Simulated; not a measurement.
# Cm2As2, PBE +U: a self-consistent calculation at fixed positions

Program: an electronic-structure code (development build), plane waves with its own PAW datasets. The cell is a known structure type with other elements put in, at an estimated volume. It was generated, and needn't be a real material.

## Input

Lengths are in Å, energies in eV and positions fractional. Keys for the starting density, mixing and convergence are left out.

```yaml
crystal:
  lattice:
    - [2.94559708, 2.94559708, 0.0]
    - [-2.94559708, 2.94559708, 0.0]
    - [0.0, 0.0, 5.89119416]
  atoms:
    - { symbol: Cm, position: [0.0, 0.0, 0.0], spin: 7.0 }
    - { symbol: Cm, position: [0.5, 0.5, 0.5], spin: 7.0 }
    - { symbol: As, position: [0.0, 0.0, 0.5] }
    - { symbol: As, position: [0.5, 0.5, 0.0] }
kpoints:
  mp_grid: { grid: [4, 4, 3], shift: [0.5, 0.5, 0.0] }
magnetization:
  spin_polarized: true
scf:
  occupations: { method: fermi_dirac }
hamiltonian:
  pseudopotentials: { kind: paw }
  xc: pbe
  hubbard:
    projectors: all-electron-ortho-atomic
    sites: [{ species: Cm, l: f, u_eff: 4.94 }]
basis:
  ecutwfc: 420
```

## Result

- Free energy: -42105.6035 eV per cell, -10526.4009 eV per atom (its zero depends on the PAW datasets)
- Energy extrapolated to zero smearing: -42105.5925 eV per cell
- Valence electrons: 66
- k-points at the start of the run: 6
- Spin: collinear
- Total spin moment of the cell: about 13.9 μB

Electrons near each atom are the smooth valence density's integral over a sphere (radii in Å: Cm 1.40, As 1.40). The spheres may overlap, only waves up to 11 Å⁻¹ are summed, and the values aren't ionic charges. The spin moments are the program's own, from other spheres that don't overlap.

| Atom | Electrons | Spin moment, μB |
|---|---|---|
| Cm 1 | 15.33 | 6.83 |
| Cm 2 | 15.33 | 6.83 |
| As 3 | 14.27 | -0.15 |
| As 4 | 14.27 | -0.15 |

Long-wave Fourier components of the smooth valence density, as its integral over the cell times exp(-iG·r), in electrons:

| h k l | d, Å | Re | Im |
|---|---|---|---|
| 0 1 1 | 3.401 | -0.48 | 0.00 |
| 0 1 -1 | 3.401 | -0.48 | 0.00 |
| 1 0 1 | 3.401 | -0.48 | 0.00 |
| 1 0 -1 | 3.401 | -0.48 | 0.00 |
| 0 0 2 | 2.946 | 38.6 | 0.00 |
| 1 1 0 | 2.946 | 38.6 | 0.00 |
| 1 -1 0 | 2.946 | 38.6 | 0.00 |
| 0 2 0 | 2.083 | 26.5 | 0.00 |
| 1 1 2 | 2.083 | 26.5 | 0.00 |
| 1 1 -2 | 2.083 | 26.5 | 0.00 |
| 1 -1 2 | 2.083 | 26.5 | 0.00 |
| 1 -1 -2 | 2.083 | 26.5 | 0.00 |
| 2 0 0 | 2.083 | 26.5 | 0.00 |
| 0 1 3 | 1.776 | -3.81 | 0.00 |

This state isn't known to be the ground state. An open f shell has many self-consistent states, and a run often ends in a higher one.
